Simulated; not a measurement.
# Ni2NbGa, PBE with spin-orbit coupling: a self-consistent calculation at fixed positions

Program: an electronic-structure code (development build), plane waves with its own PAW datasets. The cell is a known structure type with other elements put in, at an estimated volume. It was generated, and needn't be a real material.

## Input

Lengths are in Å, energies in eV and positions fractional. Keys for the starting density, mixing and convergence are left out.

```yaml
crystal:
  lattice:
    - [0.0, 2.949301, 2.949301]
    - [2.949301, 0.0, 2.949301]
    - [2.949301, 2.949301, 0.0]
  atoms:
    - { symbol: Ni, position: [0.25, 0.25, 0.25], spin: 2, spin_axis: [0.70711, 0.70711, 0.0] }
    - { symbol: Ni, position: [0.75, 0.75, 0.75], spin: 2, spin_axis: [0.70711, 0.70711, 0.0] }
    - { symbol: Nb, position: [0.0, 0.0, 0.0], spin: 1, spin_axis: [0.70711, 0.70711, 0.0] }
    - { symbol: Ga, position: [0.5, 0.5, 0.5] }
kpoints:
  mp_grid: { grid: [5, 5, 5], shift: [0.0, 0.0, 0.0] }
magnetization:
  noncollinear: true
  spin_orbit: true
scf:
  occupations: { method: fermi_dirac, width: 0.0234 }
hamiltonian:
  pseudopotentials: { kind: paw_fr }
  xc: pbe
basis:
  ecutwfc: 420
```

## Result

- Free energy: -20017.8158 eV per cell, -5004.4539 eV per atom (its zero depends on the PAW datasets)
- Energy extrapolated to zero smearing: -20017.8136 eV per cell
- Valence electrons: 62
- k-points at the start of the run: 27
- Spin: spinor wavefunctions, with every site's spin moment under 0.01 μB

Electrons near each atom are the smooth valence density's integral over a sphere (radii in Å: Ni 1.38, Nb 1.40, Ga 1.40). The spheres may overlap, only waves up to 11 Å⁻¹ are summed, and the values aren't ionic charges.

| Atom | Electrons |
|---|---|
| Ni 1 | 18.14 |
| Ni 2 | 18.14 |
| Nb 3 | 11.73 |
| Ga 4 | 12.57 |

Long-wave Fourier components of the smooth valence density, as the integral over the cell of the density times exp(-iG·r), in electrons:

| h k l | d, Å | Re | Im |
|---|---|---|---|
| 0 0 1 | 3.406 | -2.00 | 0.00 |
| 0 1 0 | 3.406 | -2.00 | 0.00 |
| 1 0 0 | 3.406 | -2.00 | 0.00 |
| 1 1 1 | 3.406 | -2.00 | 0.00 |
| 0 1 1 | 2.949 | -11.4 | 0.00 |
| 1 0 1 | 2.949 | -11.4 | 0.00 |
| 1 1 0 | 2.949 | -11.4 | 0.00 |
| 0 1 -1 | 2.086 | 32.8 | 0.00 |
| 1 0 -1 | 2.086 | 32.8 | 0.00 |
| 1 1 2 | 2.086 | 32.8 | 0.00 |
| 1 2 1 | 2.086 | 32.8 | 0.00 |
| 1 -1 0 | 2.086 | 32.8 | 0.00 |
| 2 1 1 | 2.086 | 32.8 | 0.00 |
| 0 1 2 | 1.778 | -3.41 | 0.00 |

This state isn't known to be the ground state.
